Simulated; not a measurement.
# Al2B2Mg, r2SCAN: a self-consistent calculation at fixed positions

Program: an electronic-structure code (development build), plane waves with its own PAW datasets. The cell is a known structure type with other elements put in, at an estimated volume. It was generated, and needn't be a real material.

## Input

Lengths are in Å, energies in eV and positions fractional. Keys for the starting density, mixing and convergence are left out.

```yaml
crystal:
  lattice:
    - [3.39127, 0.0, 0.0]
    - [-1.695635, 2.936929, 0.0]
    - [0.0, 0.0, 5.841581]
  atoms:
    - { symbol: Al, position: [0.33333, 0.66667, 0.3773] }
    - { symbol: Al, position: [0.66667, 0.33333, 0.6227] }
    - { symbol: B, position: [0.33333, 0.66667, 0.7346] }
    - { symbol: B, position: [0.66667, 0.33333, 0.2654] }
    - { symbol: Mg, position: [0.0, 0.0, 0.0] }
kpoints:
  mp_grid: { grid: [6, 6, 3], shift: [0.0, 0.0, 0.0] }
magnetization:
  spin_polarized: false
scf:
  occupations: { method: fermi_dirac }
  lower_state_search: "off"
hamiltonian:
  pseudopotentials: { kind: paw }
  xc: r2scan
basis:
  ecutwfc: 500
```

## Result

- Free energy: -3318.3334 eV per cell, -663.6667 eV per atom (its zero depends on the PAW datasets)
- Energy extrapolated to zero smearing: -3318.2822 eV per cell
- Valence electrons: 22
- k-points at the start of the run: 17
- Spin: not polarised

Electrons near each atom are the smooth valence density's integral over a sphere (radii in Å: Al 1.40, B 1.15, Mg 1.40). The spheres may overlap, only waves up to 11 Å⁻¹ are summed, and the values aren't ionic charges.

| Atom | Electrons |
|---|---|
| Al 1 | 3.11 |
| Al 2 | 3.11 |
| B 3 | 3.10 |
| B 4 | 3.10 |
| Mg 5 | 9.13 |

Long-wave Fourier components of the smooth valence density, as its integral over the cell times exp(-iG·r), in electrons:

| h k l | d, Å | Re | Im |
|---|---|---|---|
| 0 0 1 | 5.842 | 5.53 | 0.00 |
| 0 1 0 | 2.937 | 5.05 | 0.00 |
| 1 0 0 | 2.937 | 5.05 | 0.00 |
| 1 -1 0 | 2.937 | 5.05 | 0.00 |
| 0 0 2 | 2.921 | 4.23 | 0.00 |
| 0 1 1 | 2.624 | 5.28 | 0.00 |
| 0 1 -1 | 2.624 | 8.75 | 0.00 |
| 1 0 1 | 2.624 | 8.75 | 0.00 |
| 1 0 -1 | 2.624 | 5.28 | 0.00 |
| 1 -1 1 | 2.624 | 5.28 | 0.00 |
| 1 -1 -1 | 2.624 | 8.75 | 0.00 |
| 0 1 2 | 2.071 | 6.78 | 0.00 |
| 0 1 -2 | 2.071 | 5.95 | 0.00 |
| 1 0 2 | 2.071 | 5.95 | 0.00 |

This state isn't known to be the ground state.
